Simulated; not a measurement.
# Co2HgO6Na7, a composed functional: a self-consistent calculation at fixed positions

Program: an electronic-structure code (development build), plane waves with its own PAW datasets. The cell is a known structure type with other elements put in, at an estimated volume. It was generated, and needn't be a real material.

## Input

Lengths are in Å, energies in eV and positions fractional. Keys for the starting density, mixing and convergence are left out.

```yaml
crystal:
  lattice:
    - [0.0, 4.26305, 0.0]
    - [5.283513, -2.131525, 0.0]
    - [0.189548, 0.0, -10.441579]
  atoms:
    - { symbol: Co, position: [0.5833, 0.1666, 0.7589] }
    - { symbol: Co, position: [0.4167, 0.8334, 0.2411] }
    - { symbol: Hg, position: [0.0, 0.0, 0.0] }
    - { symbol: O, position: [0.6755, 0.351, 0.6058] }
    - { symbol: O, position: [0.3245, 0.649, 0.3942] }
    - { symbol: O, position: [0.3158, 0.6316, 0.1069] }
    - { symbol: O, position: [0.6842, 0.3684, 0.8931] }
    - { symbol: Na, position: [0.2728, 0.5456, 0.8967] }
    - { symbol: Na, position: [0.7272, 0.4544, 0.1033] }
    - { symbol: Na, position: [0.5, 0.0, 0.5] }
    - { symbol: Na, position: [0.8531, 0.7062, 0.7227] }
    - { symbol: Na, position: [0.1469, 0.2938, 0.2773] }
    - { symbol: O, position: [0.417, 0.834, 0.7323] }
    - { symbol: O, position: [0.583, 0.166, 0.2677] }
    - { symbol: Na, position: [0.2352, 0.4704, 0.5934] }
    - { symbol: Na, position: [0.7648, 0.5296, 0.4066] }
kpoints:
  mp_grid: { grid: [5, 4, 2], shift: [0.0, 0.5, 0.5] }
magnetization:
  spin_polarized: false
scf:
  occupations: { method: fermi_dirac }
  lower_state_search: "off"
hamiltonian:
  pseudopotentials: { kind: paw }
  xc:
    exchange: { pbe: { weight: 1.0, kappa: 0.626, mu: 0.1488 } }
    correlation: pbe
basis:
  ecutwfc: 420
```

## Result

- Free energy: -37591.3331 eV per cell, -2349.4583 eV per atom (its zero depends on the PAW datasets)
- Energy extrapolated to zero smearing: -37591.0500 eV per cell
- Valence electrons: 153
- k-points at the start of the run: 20
- Spin: not polarised

Electrons near each atom are the smooth valence density's integral over a sphere (radii in Å: Co 1.39, Hg 1.40, O 0.95, Na 1.40). The spheres may overlap, only waves up to 11 Å⁻¹ are summed, and the values aren't ionic charges.

| Atom | Electrons |
|---|---|
| Co 1 | 17.57 |
| Co 2 | 17.57 |
| Hg 3 | 18.51 |
| O 4 | 5.64 |
| O 5 | 5.64 |
| O 6 | 5.59 |
| O 7 | 5.59 |
| Na 8 | 8.51 |
| Na 9 | 8.51 |
| Na 10 | 8.52 |
| Na 11 | 8.56 |
| Na 12 | 8.56 |
| O 13 | 5.63 |
| O 14 | 5.63 |
| Na 15 | 8.59 |
| Na 16 | 8.59 |

Long-wave Fourier components of the smooth valence density, as its integral over the cell times exp(-iG·r), in electrons:

| h k l | d, Å | Re | Im |
|---|---|---|---|
| 0 0 1 | 10.442 | 7.50 | 0.00 |
| 0 1 0 | 5.283 | -3.64 | 0.00 |
| 0 0 2 | 5.221 | -15.6 | 0.00 |
| 0 1 1 | 4.749 | 20.8 | 0.00 |
| 0 1 -1 | 4.680 | -1.14 | 0.00 |
| 1 0 0 | 3.953 | -26.2 | 0.00 |
| 1 -1 0 | 3.953 | -26.2 | 0.00 |
| 0 1 2 | 3.748 | -3.38 | 0.00 |
| 1 0 1 | 3.706 | 3.13 | 0.00 |
| 1 -1 -1 | 3.706 | 3.13 | 0.00 |
| 1 0 -1 | 3.689 | 32.4 | 0.00 |
| 1 -1 1 | 3.689 | 32.4 | 0.00 |
| 0 1 -2 | 3.680 | -7.61 | 0.00 |
| 0 0 3 | 3.481 | 10.1 | 0.00 |

This state isn't known to be the ground state.
